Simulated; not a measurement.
# Sr2N2S2B, a composed functional: a self-consistent calculation at fixed positions

Program: an electronic-structure code (development build), plane waves with its own PAW datasets. The cell is a crystal's, with a point defect. It was generated, and needn't be a real material.

## Input

Lengths are in Å, energies in eV and positions fractional. Keys for the starting density, mixing and convergence are left out.

```yaml
crystal:
  lattice:
    - [4.041845, 0.025722, 0.045365]
    - [0.025722, 3.980666, -0.021384]
    - [0.0877, -0.041339, 7.995318]
  atoms:
    - { symbol: Sr, position: [0.009374, 0.487429, 0.192901] }
    - { symbol: Sr, position: [0.514952, 0.990762, 0.801027] }
    - { symbol: "N", position: [0.018784, 0.013553, 0.997601] }
    - { symbol: "N", position: [0.521009, 0.508025, 0.987674] }
    - { symbol: S, position: [0.066122, 0.501786, 0.707059] }
    - { symbol: S, position: [0.511976, 0.042425, 0.294021] }
    - { symbol: B, position: [0.44673, 0.503797, 0.491331] }
kpoints:
  mp_grid: { grid: [3, 3, 2], shift: [0, 0, 0] }
magnetization:
  spin_polarized: false
scf:
  occupations: { method: fermi_dirac }
hamiltonian:
  pseudopotentials: { kind: paw }
  xc:
    exchange: pbe
    correlation: pbe
    exx: { coeff: 0.241, omega: 0.225 }
total_charge: 1
basis:
  ecutwfc: 420
```

## Result

The hybrid ran on the mesh above. Its free energy and density were then corrected to a 5×5×3 mesh, by adding the change that a PBE run showed between the two meshes.

- Free energy: -9822.4510 eV per cell, -1403.2073 eV per atom (its zero depends on the PAW datasets)
- Valence electrons: 44
- k-points at the start of the run: 10
- Spin: not polarised

Electrons near each atom are the smooth valence density's integral over a sphere (radii in Å: Sr 1.40, N 1.02, S 1.32, B 1.15). The spheres may overlap, only waves up to 11 Å⁻¹ are summed, and the values aren't ionic charges.

| Atom | Electrons |
|---|---|
| Sr 1 | 8.14 |
| Sr 2 | 8.16 |
| N 3 | 4.31 |
| N 4 | 4.32 |
| S 5 | 5.07 |
| S 6 | 5.04 |
| B 7 | 1.95 |

Long-wave Fourier components of the smooth valence density, as its integral over the cell times exp(-iG·r), in electrons:

| h k l | d, Å | Re | Im |
|---|---|---|---|
| 0 0 1 | 7.994 | 9.86 | 0.45 |
| 1 0 0 | 4.041 | -1.79 | -1.59 |
| 0 0 2 | 3.997 | -6.49 | 0.57 |
| 0 1 0 | 3.980 | -1.67 | -1.20 |
| 1 0 1 | 3.639 | 2.39 | -3.76 |
| 0 1 -1 | 3.578 | 2.91 | -4.11 |
| 1 0 -1 | 3.574 | 0.90 | 5.49 |
| 0 1 1 | 3.548 | -0.42 | 4.11 |
| 1 0 2 | 2.874 | -1.66 | -8.17 |
| 1 1 0 | 2.854 | -5.73 | 0.94 |
| 0 1 -2 | 2.836 | -1.05 | -6.88 |
| 1 -1 0 | 2.817 | -5.50 | 1.70 |
| 1 0 -2 | 2.810 | 0.46 | 8.47 |
| 0 1 2 | 2.805 | -1.18 | 7.72 |

This state isn't known to be the ground state.
